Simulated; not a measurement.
# CaO3Si, a composed functional: a self-consistent calculation at fixed positions

Program: an electronic-structure code (development build), plane waves with its own PAW datasets. The cell is strained, with displaced atoms. It was generated, and needn't be a real material.

## Input

Lengths are in Å, energies in eV and positions fractional. Keys for the starting density, mixing and convergence are left out.

```yaml
crystal:
  lattice:
    - [3.577972, 7.1e-05, -0.005689]
    - [7.1e-05, 3.51288, 0.000719]
    - [-0.005689, 0.000719, 3.557108]
  atoms:
    - { symbol: Ca, position: [0.511781, 0.514974, 0.470114] }
    - { symbol: O, position: [0.503006, 0.979266, 0.037296] }
    - { symbol: O, position: [0.037862, 0.514581, 0.926522] }
    - { symbol: O, position: [0.956665, 0.032954, 0.507808] }
    - { symbol: Si, position: [0.031316, 0.014085, 0.006042] }
kpoints:
  mp_grid: { grid: [5, 5, 5], shift: [0.5, 0.0, 0.5] }
magnetization:
  spin_polarized: false
scf:
  occupations: { method: cold, width: 0.0279 }
  lower_state_search: "off"
hamiltonian:
  pseudopotentials: { kind: paw }
  xc: { exchange: { pbe: 0.33, rpbe: 0.67 }, correlation: lda }
basis:
  ecutwfc: 420
```

## Result

- Free energy: -4227.3224 eV per cell, -845.4645 eV per atom (its zero depends on the PAW datasets)
- Energy extrapolated to zero smearing: -4227.3224 eV per cell
- Valence electrons: 32
- k-points at the start of the run: 63
- Spin: not polarised

Electrons near each atom are the smooth valence density's integral over a sphere (radii in Å: Ca 1.40, O 0.95, Si 1.40). The spheres may overlap, only waves up to 11 Å⁻¹ are summed, and the values aren't ionic charges.

| Atom | Electrons |
|---|---|
| Ca 1 | 8.74 |
| O 2 | 5.99 |
| O 3 | 5.98 |
| O 4 | 5.97 |
| Si 5 | 6.33 |

Long-wave Fourier components of the smooth valence density, as the integral over the cell of the density times exp(-iG·r), in electrons:

| h k l | d, Å | Re | Im |
|---|---|---|---|
| 1 0 0 | 3.578 | -0.43 | 0.45 |
| 0 0 1 | 3.557 | -0.64 | 0.04 |
| 0 1 0 | 3.513 | -0.20 | 0.56 |
| 1 0 -1 | 2.527 | 0.43 | -6.14 |
| 1 0 1 | 2.519 | 1.31 | 1.40 |
| 1 1 0 | 2.507 | 1.36 | 0.15 |
| 1 -1 0 | 2.507 | 0.84 | 3.06 |
| 0 1 1 | 2.500 | 1.57 | -0.48 |
| 0 1 -1 | 2.499 | 1.41 | 2.85 |
| 1 -1 -1 | 2.051 | -12.3 | 0.53 |
| 1 1 -1 | 2.051 | -12.0 | 2.08 |
| 1 1 1 | 2.047 | -13.3 | -0.23 |
| 1 -1 1 | 2.047 | -12.6 | -1.96 |
| 2 0 0 | 1.789 | 10.1 | -0.35 |

This state isn't known to be the ground state.
